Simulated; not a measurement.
# N8Li4Cr4, PBE: a self-consistent calculation at fixed positions

Program: an electronic-structure code (development build), plane waves with its own PAW datasets. The cell is a known structure type with other elements put in, at an estimated volume. It was generated, and needn't be a real material.

## Input

Lengths are in Å, energies in eV and positions fractional. Keys for the starting density, mixing and convergence are left out.

```yaml
crystal:
  lattice:
    - [2.69471135, 0.0, 0.0]
    - [0.0, 11.94758908, 0.0]
    - [0.0, 0.0, 4.51003583]
  atoms:
    - { symbol: "N", position: [0.25, 0.086, 0.75], spin: 0.0 }
    - { symbol: "N", position: [0.25, 0.586, 0.75], spin: 0.0 }
    - { symbol: "N", position: [0.75, 0.414, 0.25], spin: 0.0 }
    - { symbol: "N", position: [0.75, 0.914, 0.25], spin: 0.0 }
    - { symbol: Li, position: [0.25, 0.0665, 0.25], spin: 0.0 }
    - { symbol: Li, position: [0.25, 0.5665, 0.25], spin: 0.0 }
    - { symbol: Li, position: [0.75, 0.4335, 0.75], spin: 0.0 }
    - { symbol: Li, position: [0.75, 0.9335, 0.75], spin: 0.0 }
    - { symbol: "N", position: [0.25, 0.291, 0.75], spin: 0.0 }
    - { symbol: "N", position: [0.25, 0.791, 0.75], spin: 0.0 }
    - { symbol: "N", position: [0.75, 0.209, 0.25], spin: 0.0 }
    - { symbol: "N", position: [0.75, 0.709, 0.25], spin: 0.0 }
    - { symbol: Cr, position: [0.25, 0.31325, 0.25], spin: 3.0 }
    - { symbol: Cr, position: [0.25, 0.81325, 0.25], spin: 3.0 }
    - { symbol: Cr, position: [0.75, 0.18675, 0.75], spin: 3.0 }
    - { symbol: Cr, position: [0.75, 0.68675, 0.75], spin: 3.0 }
kpoints:
  mp_grid: { grid: [7, 2, 4], shift: [0.0, 0.0, 0.0] }
magnetization:
  spin_polarized: true
scf:
  occupations: { method: fermi_dirac, width: 0.1242 }
hamiltonian:
  pseudopotentials: { kind: paw }
  xc: pbe
basis:
  ecutwfc: 420
```

## Result

- Free energy: -17404.4763 eV per cell, -1087.7798 eV per atom (its zero depends on the PAW datasets)
- Energy extrapolated to zero smearing: -17404.3084 eV per cell
- Valence electrons: 108
- k-points at the start of the run: 24
- Spin: collinear
- Total spin moment of the cell: about 3.5 μB

Electrons near each atom are the smooth valence density's integral over a sphere (radii in Å: N 1.02, Li 1.40, Cr 1.40). The spheres may overlap, only waves up to 11 Å⁻¹ are summed, and the values aren't ionic charges. The spin moments are the program's own, from other spheres that don't overlap.

| Atom | Electrons | Spin moment, μB |
|---|---|---|
| N 1 | 4.96 | -0.15 |
| N 2 | 4.96 | -0.15 |
| N 3 | 4.96 | -0.15 |
| N 4 | 4.96 | -0.15 |
| Li 5 | 3.12 | 0.00 |
| Li 6 | 3.12 | 0.00 |
| Li 7 | 3.12 | 0.00 |
| Li 8 | 3.12 | 0.00 |
| N 9 | 5.01 | -0.05 |
| N 10 | 5.01 | -0.05 |
| N 11 | 5.01 | -0.05 |
| N 12 | 5.01 | -0.05 |
| Cr 13 | 15.13 | 0.89 |
| Cr 14 | 15.13 | 0.89 |
| Cr 15 | 15.13 | 0.89 |
| Cr 16 | 15.13 | 0.89 |

Long-wave Fourier components of the smooth valence density, as its integral over the cell times exp(-iG·r), in electrons:

| h k l | d, Å | Re | Im |
|---|---|---|---|
| 0 2 0 | 5.974 | -35.0 | 0.00 |
| 0 2 1 | 3.599 | 29.3 | 0.00 |
| 0 2 -1 | 3.599 | -29.3 | 0.00 |
| 0 4 0 | 2.987 | -2.16 | 0.00 |
| 0 4 1 | 2.490 | -19.7 | 0.00 |
| 0 4 -1 | 2.490 | 19.7 | 0.00 |
| 1 2 0 | 2.456 | 13.4 | 0.00 |
| 1 -2 0 | 2.456 | -13.4 | 0.00 |
| 1 0 1 | 2.313 | -16.0 | 0.00 |
| 1 0 -1 | 2.313 | 16.0 | 0.00 |
| 0 0 2 | 2.255 | -56.7 | 0.00 |
| 1 2 1 | 2.157 | 11.9 | 0.00 |
| 1 2 -1 | 2.157 | -11.9 | 0.00 |
| 1 -2 1 | 2.157 | 11.9 | 0.00 |

This state isn't known to be the ground state.
